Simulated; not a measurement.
# Cr2O6Y2, PBE: a self-consistent calculation at fixed positions

Program: an electronic-structure code (development build), plane waves with its own PAW datasets. The cell is a known structure type with other elements put in, at an estimated volume. It was generated, and needn't be a real material.

## Input

Lengths are in Å, energies in eV and positions fractional. Keys for the starting density, mixing and convergence are left out.

```yaml
crystal:
  lattice:
    - [0.0, 4.04897886, 4.04897886]
    - [4.04897886, 0.0, 4.04897886]
    - [4.04897886, 4.04897886, 0.0]
  atoms:
    - { symbol: Cr, position: [0.0, 0.0, 0.0], spin: 3.0 }
    - { symbol: Cr, position: [0.5, 0.5, 0.5], spin: -3.0 }
    - { symbol: O, position: [0.75, 0.25, 0.25] }
    - { symbol: O, position: [0.25, 0.75, 0.75] }
    - { symbol: O, position: [0.25, 0.75, 0.25] }
    - { symbol: O, position: [0.75, 0.25, 0.75] }
    - { symbol: O, position: [0.25, 0.25, 0.75] }
    - { symbol: O, position: [0.75, 0.75, 0.25] }
    - { symbol: "Y", position: [0.25, 0.25, 0.25] }
    - { symbol: "Y", position: [0.75, 0.75, 0.75] }
kpoints:
  mp_grid: { grid: [4, 4, 4], shift: [0.0, 0.0, 0.0] }
magnetization:
  spin_polarized: true
scf:
  occupations: { method: fermi_dirac }
hamiltonian:
  pseudopotentials: { kind: paw }
  xc: pbe
basis:
  ecutwfc: 420
```

## Result

- Free energy: -17866.1534 eV per cell, -1786.6153 eV per atom (its zero depends on the PAW datasets)
- Energy extrapolated to zero smearing: -17866.1523 eV per cell
- Valence electrons: 86
- k-points at the start of the run: 8
- Spin: collinear
- Total spin moment of the cell: about 0.0 μB

Electrons near each atom are the smooth valence density's integral over a sphere (radii in Å: Cr 1.40, O 0.95, Y 1.40). The spheres may overlap, only waves up to 11 Å⁻¹ are summed, and the values aren't ionic charges. The spin moments are the program's own, from other spheres that don't overlap.

| Atom | Electrons | Spin moment, μB |
|---|---|---|
| Cr 1 | 13.82 | 2.33 |
| Cr 2 | 13.82 | -2.33 |
| O 3 | 5.62 | 0.00 |
| O 4 | 5.62 | 0.00 |
| O 5 | 5.62 | 0.00 |
| O 6 | 5.62 | 0.00 |
| O 7 | 5.62 | 0.00 |
| O 8 | 5.62 | 0.00 |
| Y 9 | 8.46 | 0.00 |
| Y 10 | 8.46 | 0.00 |

Long-wave Fourier components of the smooth valence density, as the integral over the cell of the density times exp(-iG·r), in electrons:

| h k l | d, Å | Re | Im |
|---|---|---|---|
| 0 1 1 | 4.049 | 18.6 | 0.00 |
| 1 0 1 | 4.049 | 18.6 | 0.00 |
| 1 1 0 | 4.049 | 18.6 | 0.00 |
| 0 1 -1 | 2.863 | 19.0 | 0.00 |
| 1 0 -1 | 2.863 | 19.0 | 0.00 |
| 1 1 2 | 2.863 | 19.0 | 0.00 |
| 1 -1 0 | 2.863 | 19.0 | 0.00 |
| 1 2 1 | 2.863 | 19.0 | 0.00 |
| 2 1 1 | 2.863 | 19.0 | 0.00 |
| 0 0 2 | 2.338 | -13.9 | 0.00 |
| 0 2 0 | 2.338 | -13.9 | 0.00 |
| 2 0 0 | 2.338 | -13.9 | 0.00 |
| 2 2 2 | 2.338 | -13.9 | 0.00 |
| 0 2 2 | 2.025 | 37.4 | 0.00 |

This state isn't known to be the ground state.
